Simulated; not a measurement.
# La4CuLiO8, LDA: a self-consistent calculation at fixed positions

Program: an electronic-structure code (development build), plane waves with its own PAW datasets. The cell is a slab in vacuum. It was generated, and needn't be a real material.

## Input

Lengths are in Å, energies in eV and positions fractional. Keys for the starting density, mixing and convergence are left out.

```yaml
crystal:
  lattice:
    - [8.668364, 0.0, 0.0]
    - [1.977058, 7.445014, 0.0]
    - [0.0, 0.0, 10.467919]
  atoms:
    - { symbol: La, position: [0.548595, 0.141768, 0.152585] }
    - { symbol: La, position: [0.149105, 0.459211, 0.097291] }
    - { symbol: La, position: [0.549752, 0.59241, 0.137408] }
    - { symbol: La, position: [0.169591, 0.95261, 0.094389] }
    - { symbol: Cu, position: [0.865039, 0.774995, 0.137276] }
    - { symbol: Li, position: [0.864604, 0.290182, 0.13454] }
    - { symbol: O, position: [0.844649, 0.551717, 0.141588] }
    - { symbol: O, position: [0.865359, 0.006218, 0.129449] }
    - { symbol: O, position: [0.714097, 0.811552, 0.251369] }
    - { symbol: O, position: [0.012427, 0.759854, 0.03161] }
    - { symbol: O, position: [0.371707, 0.15571, 0.009207] }
    - { symbol: O, position: [0.377304, 0.41158, 0.247689] }
    - { symbol: O, position: [0.33077, 0.665015, 0.013282] }
    - { symbol: O, position: [0.397996, 0.897997, 0.252515] }
kpoints:
  mp_grid: { grid: [2, 3, 1], shift: [0.0, 0.5, 0.0] }
magnetization:
  spin_polarized: false
scf:
  occupations: { method: cold, width: 0.0732 }
  lower_state_search: "off"
hamiltonian:
  pseudopotentials: { kind: paw }
  xc: lda
basis:
  ecutwfc: 420
```

## Result

- Free energy: -35507.9828 eV per cell, -2536.2845 eV per atom (its zero depends on the PAW datasets)
- Energy extrapolated to zero smearing: -35507.9828 eV per cell
- Valence electrons: 114
- k-points at the start of the run: 4
- Spin: not polarised

Electrons near each atom are the smooth valence density's integral over a sphere (radii in Å: La 1.40, Cu 1.40, Li 1.40, O 0.95). The spheres may overlap, only waves up to 11 Å⁻¹ are summed, and the values aren't ionic charges.

| Atom | Electrons |
|---|---|
| La 1 | 8.31 |
| La 2 | 8.17 |
| La 3 | 8.23 |
| La 4 | 8.19 |
| Cu 5 | 20.87 |
| Li 6 | 2.80 |
| O 7 | 5.64 |
| O 8 | 5.59 |
| O 9 | 5.53 |
| O 10 | 5.73 |
| O 11 | 5.56 |
| O 12 | 5.51 |
| O 13 | 5.55 |
| O 14 | 5.41 |

Long-wave Fourier components of the smooth valence density, as the integral over the cell of the density times exp(-iG·r), in electrons:

| h k l | d, Å | Re | Im |
|---|---|---|---|
| 0 0 1 | 10.468 | 67.3 | -71.6 |
| 1 0 0 | 8.378 | 1.47 | 2.91 |
| 0 1 0 | 7.445 | 3.30 | 27.5 |
| 1 0 1 | 6.541 | 21.5 | -0.79 |
| 1 0 -1 | 6.541 | -1.90 | -4.29 |
| 1 1 0 | 6.447 | -14.0 | 21.1 |
| 0 1 1 | 6.067 | 19.0 | 13.5 |
| 0 1 -1 | 6.067 | -17.1 | 18.3 |
| 1 1 1 | 5.489 | 7.92 | 27.3 |
| 1 1 -1 | 5.489 | -16.3 | 2.13 |
| 0 0 2 | 5.234 | -3.25 | -62.1 |
| 1 -1 0 | 4.968 | 16.8 | -13.4 |
| 1 -1 1 | 4.488 | 2.29 | -27.3 |
| 1 -1 -1 | 4.488 | 13.0 | 1.48 |

This state isn't known to be the ground state.
